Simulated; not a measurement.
# Y, r2SCAN: a self-consistent calculation at fixed positions

Program: an electronic-structure code (development build), plane waves with its own PAW datasets. The cell matches entry 1534898 of the Crystallography Open Database, at 1.634 times its volume per atom.

## Input

Lengths are in Å, energies in eV and positions fractional. Keys for the starting density, mixing and convergence are left out.

```yaml
crystal:
  lattice:
    - [0.0, 2.926853, 2.926853]
    - [2.926853, 0.0, 2.926853]
    - [2.926853, 2.926853, 0.0]
  atoms:
    - { symbol: "Y", position: [0.0, 0.0, 0.0] }
kpoints:
  mp_grid: { grid: [5, 5, 5], shift: [0.0, 0.0, 0.0] }
magnetization:
  spin_polarized: false
scf:
  occupations: { method: fermi_dirac }
  lower_state_search: "off"
hamiltonian:
  pseudopotentials: { kind: paw }
  xc: r2scan
basis:
  ecutwfc: 500
```

## Result

- Free energy: -3859.1195 eV per cell, -3859.1195 eV per atom (its zero depends on the PAW datasets)
- Energy extrapolated to zero smearing: -3859.0758 eV per cell
- Valence electrons: 11
- k-points at the start of the run: 10
- Spin: not polarised

Electrons near each atom are the smooth valence density's integral over a sphere (radii in Å: Y 1.40). The spheres may overlap, only waves up to 11 Å⁻¹ are summed, and the values aren't ionic charges.

| Atom | Electrons |
|---|---|
| Y 1 | 8.56 |

Long-wave Fourier components of the smooth valence density, as its integral over the cell times exp(-iG·r), in electrons:

| h k l | d, Å | Re | Im |
|---|---|---|---|
| 0 1 0 | 3.380 | 5.73 | 0.00 |
| 1 0 0 | 3.380 | 5.73 | 0.00 |
| 1 1 1 | 3.380 | 5.73 | 0.00 |
| 0 0 1 | 3.380 | 5.73 | 0.00 |
| 0 1 1 | 2.927 | 5.00 | 0.00 |
| 1 0 1 | 2.927 | 5.00 | 0.00 |
| 1 1 0 | 2.927 | 5.00 | 0.00 |
| 1 1 2 | 2.070 | 3.15 | 0.00 |
| 1 2 1 | 2.070 | 3.15 | 0.00 |
| 1 -1 0 | 2.070 | 3.15 | 0.00 |
| 2 1 1 | 2.070 | 3.15 | 0.00 |
| 0 1 -1 | 2.070 | 3.15 | 0.00 |
| 1 0 -1 | 2.070 | 3.15 | 0.00 |
| 0 1 2 | 1.765 | 2.17 | 0.00 |

This state isn't known to be the ground state.
